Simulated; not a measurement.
# NdIr2Ge2, PBE: a self-consistent calculation at fixed positions

Program: an electronic-structure code (development build), plane waves with its own PAW datasets. The cell is a known structure type with other elements put in, then strained and with its atoms displaced. It was generated, and needn't be a real material.

## Input

Lengths are in Å, energies in eV and positions fractional. Keys for the starting density, mixing and convergence are left out.

```yaml
crystal:
  lattice:
    - [-0.005239, 4.552129, 0.050398]
    - [4.376625, -0.005239, 0.003377]
    - [2.181756, 2.214693, -4.778864]
  atoms:
    - { symbol: Nd, position: [0.92679, 0.950519, 0.076478] }
    - { symbol: Ir, position: [0.778864, 0.240165, 0.541297] }
    - { symbol: Ir, position: [0.171076, 0.719349, 0.488109] }
    - { symbol: Ge, position: [0.401055, 0.458544, 0.217304] }
    - { symbol: Ge, position: [0.667221, 0.671172, 0.776198] }
kpoints:
  mp_grid: { grid: [4, 5, 4], shift: [0.5, 0.5, 0.5] }
magnetization:
  spin_polarized: false
scf:
  occupations: { method: fermi_dirac }
  lower_state_search: "off"
hamiltonian:
  pseudopotentials: { kind: paw }
  xc: pbe
basis:
  ecutwfc: 420
```

## Result

- Free energy: -39789.7449 eV per cell, -7957.9490 eV per atom (its zero depends on the PAW datasets)
- Energy extrapolated to zero smearing: -39789.4562 eV per cell
- Valence electrons: 76
- k-points at the start of the run: 40
- Spin: not polarised

Electrons near each atom are the smooth valence density's integral over a sphere (radii in Å: Nd 1.40, Ir 1.40, Ge 1.40). The spheres may overlap, only waves up to 11 Å⁻¹ are summed, and the values aren't ionic charges.

| Atom | Electrons |
|---|---|
| Nd 1 | 11.57 |
| Ir 2 | 16.07 |
| Ir 3 | 16.30 |
| Ge 4 | 13.64 |
| Ge 5 | 13.92 |

Long-wave Fourier components of the smooth valence density, as its integral over the cell times exp(-iG·r), in electrons:

| h k l | d, Å | Re | Im |
|---|---|---|---|
| 0 0 1 | 4.805 | -13.6 | -2.08 |
| 1 0 0 | 4.151 | 1.70 | 8.61 |
| 1 0 1 | 4.077 | -22.0 | 2.71 |
| 0 1 0 | 3.985 | -9.24 | 9.42 |
| 0 1 1 | 3.981 | -1.06 | 5.06 |
| 1 -1 0 | 3.158 | 5.99 | 4.20 |
| 1 1 1 | 3.151 | 5.63 | -12.6 |
| 1 -1 -1 | 2.658 | 22.0 | 5.37 |
| 1 1 0 | 2.656 | 20.3 | 7.73 |
| 1 0 -1 | 2.649 | 10.8 | 1.22 |
| 1 -1 1 | 2.621 | 26.5 | -1.42 |
| 1 1 2 | 2.614 | 22.2 | -2.55 |
| 1 0 2 | 2.591 | 21.3 | -3.87 |
| 0 1 -1 | 2.587 | 9.36 | -0.02 |

This state isn't known to be the ground state.
